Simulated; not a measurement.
# PbMnO3, a composed functional: a self-consistent calculation at fixed positions

Program: an electronic-structure code (development build), plane waves with its own PAW datasets. The cell is a known structure type with other elements put in, at an estimated volume. It was generated, and needn't be a real material.

## Input

Lengths are in Å, energies in eV and positions fractional. Keys for the starting density, mixing and convergence are left out.

```yaml
crystal:
  lattice:
    - [3.93551671, 0.0, 0.0]
    - [0.0, 3.93551671, 0.0]
    - [0.0, 0.0, 4.11758403]
  atoms:
    - { symbol: Pb, position: [0.0, 0.0, 0.0] }
    - { symbol: Mn, position: [0.5, 0.5, 0.5325] }
    - { symbol: O, position: [0.5, 0.5, 0.096] }
    - { symbol: O, position: [0.5, 0.0, 0.596] }
    - { symbol: O, position: [0.0, 0.5, 0.596] }
kpoints:
  mp_grid: { grid: [5, 5, 5], shift: [0.5, 0.5, 0.0] }
magnetization:
  spin_polarized: false
scf:
  occupations: { method: fermi_dirac, width: 0.0105 }
  lower_state_search: "off"
hamiltonian:
  pseudopotentials: { kind: paw }
  xc: { exchange: rpbe, correlation: pbe }
basis:
  ecutwfc: 420
```

## Result

- Free energy: -17530.8977 eV per cell, -3506.1795 eV per atom (its zero depends on the PAW datasets)
- Energy extrapolated to zero smearing: -17530.8972 eV per cell
- Valence electrons: 47
- k-points at the start of the run: 18
- Spin: not polarised

Electrons near each atom are the smooth valence density's integral over a sphere (radii in Å: Pb 1.40, Mn 1.40, O 0.95). The spheres may overlap, only waves up to 11 Å⁻¹ are summed, and the values aren't ionic charges.

| Atom | Electrons |
|---|---|
| Pb 1 | 11.76 |
| Mn 2 | 15.24 |
| O 3 | 5.60 |
| O 4 | 5.61 |
| O 5 | 5.61 |

Long-wave Fourier components of the smooth valence density, as the integral over the cell of the density times exp(-iG·r), in electrons:

| h k l | d, Å | Re | Im |
|---|---|---|---|
| 0 0 1 | 4.118 | -6.37 | 5.32 |
| 0 1 0 | 3.936 | -7.46 | 0.00 |
| 1 0 0 | 3.936 | -7.46 | 0.00 |
| 0 1 1 | 2.845 | 13.2 | 0.45 |
| 0 1 -1 | 2.845 | 13.2 | -0.45 |
| 1 0 1 | 2.845 | 13.2 | 0.45 |
| 1 0 -1 | 2.845 | 13.2 | -0.45 |
| 1 1 0 | 2.783 | 12.4 | 0.00 |
| 1 -1 0 | 2.783 | 12.4 | 0.00 |
| 1 1 1 | 2.306 | 5.90 | -4.42 |
| 1 1 -1 | 2.306 | 5.90 | 4.42 |
| 1 -1 1 | 2.306 | 5.90 | -4.42 |
| 1 -1 -1 | 2.306 | 5.90 | 4.42 |
| 0 0 2 | 2.059 | 14.9 | -11.8 |

This state isn't known to be the ground state. Spin polarisation was switched off, and a magnetic state may lie much lower.
